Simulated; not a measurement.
# Ga2Cd4, PBE with spin-orbit coupling: a self-consistent calculation at fixed positions

Program: an electronic-structure code (development build), plane waves with its own PAW datasets. The cell is a known structure type with other elements put in, at an estimated volume. It was generated, and needn't be a real material.

## Input

Lengths are in Å, energies in eV and positions fractional. Keys for the starting density, mixing and convergence are left out.

```yaml
crystal:
  lattice:
    - [-3.326474, 3.326474, 2.831743]
    - [3.326474, -3.326474, 2.831743]
    - [3.326474, 3.326474, -2.831743]
  atoms:
    - { symbol: Ga, position: [0.25, 0.25, 0.0] }
    - { symbol: Ga, position: [0.75, 0.75, 0.0] }
    - { symbol: Cd, position: [0.6636, 0.1636, 0.8272] }
    - { symbol: Cd, position: [0.1636, 0.3364, 0.5] }
    - { symbol: Cd, position: [0.3364, 0.8364, 0.1728] }
    - { symbol: Cd, position: [0.8364, 0.6636, 0.5] }
kpoints:
  mp_grid: { grid: [4, 4, 4], shift: [0.5, 0.5, 0.5] }
magnetization:
  noncollinear: true
  spin_orbit: true
scf:
  occupations: { method: methfessel_paxton, width: 0.0345 }
hamiltonian:
  pseudopotentials: { kind: paw_fr }
  xc: pbe
basis:
  ecutwfc: 420
```

## Result

- Free energy: -40594.2750 eV per cell, -6765.7125 eV per atom (its zero depends on the PAW datasets)
- Energy extrapolated to zero smearing: -40594.2745 eV per cell
- Valence electrons: 106
- k-points at the start of the run: 64 (the crystal's symmetry wasn't imposed)
- Spin: spinor wavefunctions, with every site's spin moment under 0.01 μB

Electrons near each atom are the smooth valence density's integral over a sphere (radii in Å: Ga 1.40, Cd 1.40). The spheres may overlap, only waves up to 11 Å⁻¹ are summed, and the values aren't ionic charges.

| Atom | Electrons |
|---|---|
| Ga 1 | 12.03 |
| Ga 2 | 12.03 |
| Cd 3 | 18.69 |
| Cd 4 | 18.69 |
| Cd 5 | 18.69 |
| Cd 6 | 18.69 |

Long-wave Fourier components of the smooth valence density, as its integral over the cell times exp(-iG·r), in electrons:

| h k l | d, Å | Re | Im |
|---|---|---|---|
| 0 0 1 | 4.704 | 4.10 | 0.00 |
| 1 -1 0 | 4.704 | 4.10 | 0.00 |
| 1 -1 1 | 3.326 | -7.61 | 0.00 |
| 1 -1 -1 | 3.326 | -7.61 | 0.00 |
| 1 1 -1 | 2.832 | 34.0 | 0.00 |
| 0 1 1 | 2.634 | 37.0 | 0.00 |
| 0 1 -2 | 2.634 | -37.0 | 0.00 |
| 1 0 1 | 2.634 | -37.0 | 0.00 |
| 1 0 -2 | 2.634 | 37.0 | 0.00 |
| 1 -2 0 | 2.634 | -37.0 | 0.00 |
| 1 -2 1 | 2.634 | 37.0 | 0.00 |
| 2 -1 0 | 2.634 | 37.0 | 0.00 |
| 2 -1 -1 | 2.634 | -37.0 | 0.00 |
| 0 2 -1 | 2.426 | -28.0 | 0.00 |

This state isn't known to be the ground state.
